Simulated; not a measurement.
# Si2DyRh3, PBE: a self-consistent calculation at fixed positions

Program: an electronic-structure code (development build), plane waves with its own PAW datasets. The cell is strained, with displaced atoms. It was generated, and needn't be a real material.

## Input

Lengths are in Å, energies in eV and positions fractional. Keys for the starting density, mixing and convergence are left out.

```yaml
crystal:
  lattice:
    - [5.569246, 0.108664, -0.11328]
    - [-2.690517, 4.990824, -0.0236]
    - [-0.073118, -0.059804, 3.611513]
  atoms:
    - { symbol: Si, position: [0.334812, 0.677412, 0.983611] }
    - { symbol: Si, position: [0.66826, 0.342835, 0.014956] }
    - { symbol: Dy, position: [0.009892, 0.012761, 0.012699] }
    - { symbol: Rh, position: [0.504261, 0.001325, 0.517577] }
    - { symbol: Rh, position: [0.506711, 0.50987, 0.474388] }
    - { symbol: Rh, position: [0.996769, 0.485725, 0.489681] }
kpoints:
  mp_grid: { grid: [4, 4, 5], shift: [0.0, 0.0, 0.5] }
magnetization:
  spin_polarized: false
scf:
  occupations: { method: fermi_dirac }
  lower_state_search: "off"
hamiltonian:
  pseudopotentials: { kind: paw }
  xc: pbe
basis:
  ecutwfc: 420
```

## Result

- Free energy: -31087.6222 eV per cell, -5181.2704 eV per atom (its zero depends on the PAW datasets)
- Energy extrapolated to zero smearing: -31087.1918 eV per cell
- Valence electrons: 79
- k-points at the start of the run: 42
- Spin: not polarised

Electrons near each atom are the smooth valence density's integral over a sphere (radii in Å: Si 1.40, Dy 1.40, Rh 1.40). The spheres may overlap, only waves up to 11 Å⁻¹ are summed, and the values aren't ionic charges.

| Atom | Electrons |
|---|---|
| Si 1 | 3.82 |
| Si 2 | 3.88 |
| Dy 3 | 17.80 |
| Rh 4 | 16.44 |
| Rh 5 | 16.55 |
| Rh 6 | 16.49 |

Long-wave Fourier components of the smooth valence density, as its integral over the cell times exp(-iG·r), in electrons:

| h k l | d, Å | Re | Im |
|---|---|---|---|
| 0 1 0 | 5.040 | -0.31 | -1.68 |
| 1 0 0 | 4.949 | -0.34 | 0.28 |
| 1 -1 0 | 4.796 | -0.25 | 1.68 |
| 0 0 1 | 3.608 | -19.1 | -2.55 |
| 1 0 -1 | 2.988 | 21.8 | -0.55 |
| 0 1 -1 | 2.978 | 22.2 | -3.19 |
| 1 1 0 | 2.925 | 3.63 | -3.80 |
| 1 -1 -1 | 2.910 | 21.9 | 2.25 |
| 0 1 1 | 2.891 | 21.3 | 2.01 |
| 1 -1 1 | 2.857 | 21.4 | -4.06 |
| 1 0 1 | 2.848 | 21.4 | -2.79 |
| 1 -2 0 | 2.830 | 3.39 | -0.92 |
| 2 -1 0 | 2.781 | 3.45 | -0.19 |
| 0 2 0 | 2.520 | 37.2 | -1.32 |

This state isn't known to be the ground state.
